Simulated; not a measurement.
# ClO4GeLi, r2SCAN: a self-consistent calculation at fixed positions

Program: an electronic-structure code (development build), plane waves with its own PAW datasets. The cell is a known structure type with other elements put in, at an estimated volume, with no exact symmetry. It was generated, and needn't be a real material.

## Input

Lengths are in Å, energies in eV and positions fractional. Keys for the starting density, mixing and convergence are left out.

```yaml
crystal:
  lattice:
    - [0.03710828, 4.71311089, 0.07190395]
    - [4.74211258, 0.03710828, -0.01424173]
    - [2.40052697, 2.31999523, -3.55682689]
  atoms:
    - { symbol: Cl, position: [0.726878, 0.268995, 0.480624] }
    - { symbol: O, position: [0.490656, 0.353853, 0.665771] }
    - { symbol: O, position: [0.691525, 0.196015, 0.251479] }
    - { symbol: O, position: [0.792736, 0.900833, 0.770904] }
    - { symbol: O, position: [0.053812, 0.566048, 0.21649] }
    - { symbol: Ge, position: [0.98312, 0.001711, 0.984753] }
    - { symbol: Li, position: [0.504686, 0.501725, 0.994468] }
kpoints:
  mp_grid: { grid: [5, 5, 5], shift: [0.0, 0.0, 0.0] }
magnetization:
  spin_polarized: false
scf:
  occupations: { method: fermi_dirac }
  lower_state_search: "off"
hamiltonian:
  pseudopotentials: { kind: paw }
  xc: r2scan
basis:
  ecutwfc: 500
```

## Result

- Free energy: -7849.9348 eV per cell, -1121.4193 eV per atom (its zero depends on the PAW datasets)
- Energy extrapolated to zero smearing: -7849.9169 eV per cell
- Valence electrons: 48
- k-points at the start of the run: 63
- Spin: not polarised

Electrons near each atom are the smooth valence density's integral over a sphere (radii in Å: Cl 1.28, O 0.95, Ge 1.40, Li 1.40). The spheres may overlap, only waves up to 11 Å⁻¹ are summed, and the values aren't ionic charges.

| Atom | Electrons |
|---|---|
| Cl 1 | 10.84 |
| O 2 | 6.38 |
| O 3 | 6.18 |
| O 4 | 5.84 |
| O 5 | 5.95 |
| Ge 6 | 13.55 |
| Li 7 | 3.83 |

Long-wave Fourier components of the smooth valence density, as its integral over the cell times exp(-iG·r), in electrons:

| h k l | d, Å | Re | Im |
|---|---|---|---|
| 1 0 0 | 3.994 | 7.64 | 13.2 |
| 0 1 1 | 3.966 | 7.57 | 12.5 |
| 0 1 0 | 3.943 | 6.46 | -8.02 |
| 1 0 1 | 3.883 | 11.6 | -7.25 |
| 0 0 1 | 3.584 | 7.81 | 0.21 |
| 1 1 1 | 3.369 | 4.42 | 0.89 |
| 1 -1 0 | 3.316 | 5.98 | -0.71 |
| 1 1 0 | 2.476 | 13.5 | 12.7 |
| 1 -1 -1 | 2.466 | 11.3 | -10.7 |
| 1 1 2 | 2.434 | 14.7 | -8.09 |
| 1 -1 1 | 2.403 | 10.0 | 16.7 |
| 0 2 1 | 2.371 | 1.70 | -0.84 |
| 2 0 1 | 2.356 | 2.90 | 2.61 |
| 1 0 -1 | 2.158 | 9.79 | 2.60 |

This state isn't known to be the ground state.
